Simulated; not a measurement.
# C3Zn3F6, LDA: a self-consistent calculation at fixed positions

Program: an electronic-structure code (development build), plane waves with its own PAW datasets. The cell is a known structure type with other elements put in, at an estimated volume. It was generated, and needn't be a real material.

## Input

Lengths are in Å, energies in eV and positions fractional. Keys for the starting density, mixing and convergence are left out.

```yaml
crystal:
  lattice:
    - [2.567231, 4.446573, 0.0]
    - [-2.567231, 4.446573, 0.0]
    - [0.0, 0.0, 5.810164]
  atoms:
    - { symbol: C, position: [0.65, 0.35, 0.8333] }
    - { symbol: C, position: [0.0, 0.65, 0.16663] }
    - { symbol: C, position: [0.35, 0.0, 0.49997] }
    - { symbol: Zn, position: [0.5, 0.5, 0.3333] }
    - { symbol: Zn, position: [0.0, 0.5, 0.66663] }
    - { symbol: Zn, position: [0.5, 0.0, 0.99997] }
    - { symbol: F, position: [0.41, 0.78, 0.15] }
    - { symbol: F, position: [0.81, 0.41, 0.48333] }
    - { symbol: F, position: [0.78, 0.81, 0.81667] }
    - { symbol: F, position: [0.19, 0.22, 0.85] }
    - { symbol: F, position: [0.22, 0.59, 0.51667] }
    - { symbol: F, position: [0.59, 0.19, 0.18333] }
kpoints:
  mp_grid: { grid: [4, 4, 3], shift: [0.0, 0.0, 0.5] }
magnetization:
  spin_polarized: false
scf:
  occupations: { method: fermi_dirac, width: 0.0546 }
  lower_state_search: "off"
hamiltonian:
  pseudopotentials: { kind: paw }
  xc: lda
basis:
  ecutwfc: 420
```

## Result

- Free energy: -15200.1885 eV per cell, -1266.6824 eV per atom (its zero depends on the PAW datasets)
- Energy extrapolated to zero smearing: -15200.1467 eV per cell
- Valence electrons: 90
- k-points at the start of the run: 10
- Spin: not polarised

Electrons near each atom are the smooth valence density's integral over a sphere (radii in Å: C 1.06, Zn 1.40, F 0.96). The spheres may overlap, only waves up to 11 Å⁻¹ are summed, and the values aren't ionic charges.

| Atom | Electrons |
|---|---|
| C 1 | 2.97 |
| C 2 | 2.97 |
| C 3 | 2.97 |
| Zn 4 | 15.08 |
| Zn 5 | 15.08 |
| Zn 6 | 15.08 |
| F 7 | 6.94 |
| F 8 | 6.94 |
| F 9 | 6.94 |
| F 10 | 6.94 |
| F 11 | 6.94 |
| F 12 | 6.94 |

Long-wave Fourier components of the smooth valence density, as its integral over the cell times exp(-iG·r), in electrons:

| h k l | d, Å | Re | Im |
|---|---|---|---|
| 0 1 0 | 4.447 | -14.0 | 0.00 |
| 1 0 0 | 4.447 | -14.0 | 0.00 |
| 1 1 0 | 4.447 | -14.0 | 0.00 |
| 0 1 1 | 3.531 | 29.1 | 0.00 |
| 0 1 -1 | 3.531 | 24.7 | 0.00 |
| 1 0 1 | 3.531 | -14.6 | 25.2 |
| 1 0 -1 | 3.531 | -12.3 | -21.4 |
| 1 1 1 | 3.531 | -12.3 | -21.4 |
| 1 1 -1 | 3.531 | -14.6 | 25.2 |
| 1 2 0 | 2.567 | -15.2 | -0.97 |
| 1 -1 0 | 2.567 | -15.2 | -0.97 |
| 2 1 0 | 2.567 | -15.2 | 0.97 |
| 0 1 2 | 2.432 | 12.2 | 0.01 |
| 0 1 -2 | 2.432 | 0.94 | -0.01 |

This state isn't known to be the ground state.
